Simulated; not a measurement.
# F2S2Ce2, PBE with spin-orbit coupling: a self-consistent calculation at fixed positions

Program: an electronic-structure code (development build), plane waves with its own PAW datasets. The cell matches entry 1525884 of the Crystallography Open Database, at 1.027 times its volume per atom.

## Input

Lengths are in Å, energies in eV and positions fractional. Keys for the starting density, mixing and convergence are left out.

```yaml
crystal:
  lattice:
    - [4.027028, 0.0, 0.0]
    - [0.0, 4.027028, 0.0]
    - [0.0, 0.0, 7.008786]
  atoms:
    - { symbol: F, position: [0.75, 0.25, 0.0] }
    - { symbol: F, position: [0.25, 0.75, 0.0] }
    - { symbol: S, position: [0.25, 0.25, 0.648] }
    - { symbol: S, position: [0.75, 0.75, 0.352] }
    - { symbol: Ce, position: [0.25, 0.25, 0.2316], spin: 1, spin_axis: [0.67263, -0.63726, 0.37612] }
    - { symbol: Ce, position: [0.75, 0.75, 0.7684], spin: 1, spin_axis: [0.67263, -0.63726, 0.37612] }
kpoints:
  mp_grid: { grid: [5, 5, 3], shift: [0.0, 0.0, 0.5] }
magnetization:
  noncollinear: true
  spin_orbit: true
scf:
  occupations: { method: fermi_dirac, width: 0.0713 }
hamiltonian:
  pseudopotentials: { kind: paw_fr }
  xc: pbe
basis:
  ecutwfc: 420
```

## Result

- Free energy: -16595.9800 eV per cell, -2765.9967 eV per atom (its zero depends on the PAW datasets)
- Energy extrapolated to zero smearing: -16595.9126 eV per cell
- Valence electrons: 50
- k-points at the start of the run: 38
- Spin: spinor wavefunctions
- Total spin moment of the cell: about (0.8, -0.8, 0.6) μB

Electrons near each atom are the smooth valence density's integral over a sphere (radii in Å: F 0.96, S 1.32, Ce 1.40). The spheres may overlap, only waves up to 11 Å⁻¹ are summed, and the values aren't ionic charges. The spin moments are the program's own, under a smooth weight round each atom that overlaps its neighbours', so an atom can show some of a neighbour's spin and they needn't add up to the total.

| Atom | Electrons | Spin moment (x, y, z), μB |
|---|---|---|
| F 1 | 6.71 | 0.01, -0.01, 0.00 |
| F 2 | 6.71 | 0.01, -0.01, 0.00 |
| S 3 | 5.39 | -0.01, 0.01, -0.01 |
| S 4 | 5.39 | -0.01, 0.01, -0.01 |
| Ce 5 | 9.22 | 0.35, -0.35, 0.27 |
| Ce 6 | 9.22 | 0.35, -0.35, 0.27 |

Long-wave Fourier components of the smooth valence density, as its integral over the cell times exp(-iG·r), in electrons:

| h k l | d, Å | Re | Im |
|---|---|---|---|
| 0 0 1 | 7.009 | 9.31 | 0.00 |
| 0 0 2 | 3.504 | -1.46 | 0.00 |
| 0 1 1 | 3.492 | -5.95 | 0.00 |
| 0 1 -1 | 3.492 | 5.95 | 0.00 |
| 1 0 1 | 3.492 | -5.95 | 0.00 |
| 1 0 -1 | 3.492 | 5.95 | 0.00 |
| 1 1 0 | 2.848 | -2.61 | 0.00 |
| 1 -1 0 | 2.848 | 2.63 | 0.00 |
| 0 1 2 | 2.644 | -5.62 | 0.00 |
| 0 1 -2 | 2.644 | 5.62 | 0.00 |
| 1 0 2 | 2.644 | -5.62 | 0.00 |
| 1 0 -2 | 2.644 | 5.62 | 0.00 |
| 1 1 1 | 2.638 | 11.8 | 0.00 |
| 1 1 -1 | 2.638 | 11.8 | 0.00 |

This state isn't known to be the ground state. An open f shell has many self-consistent states, and a run often ends in a higher one.
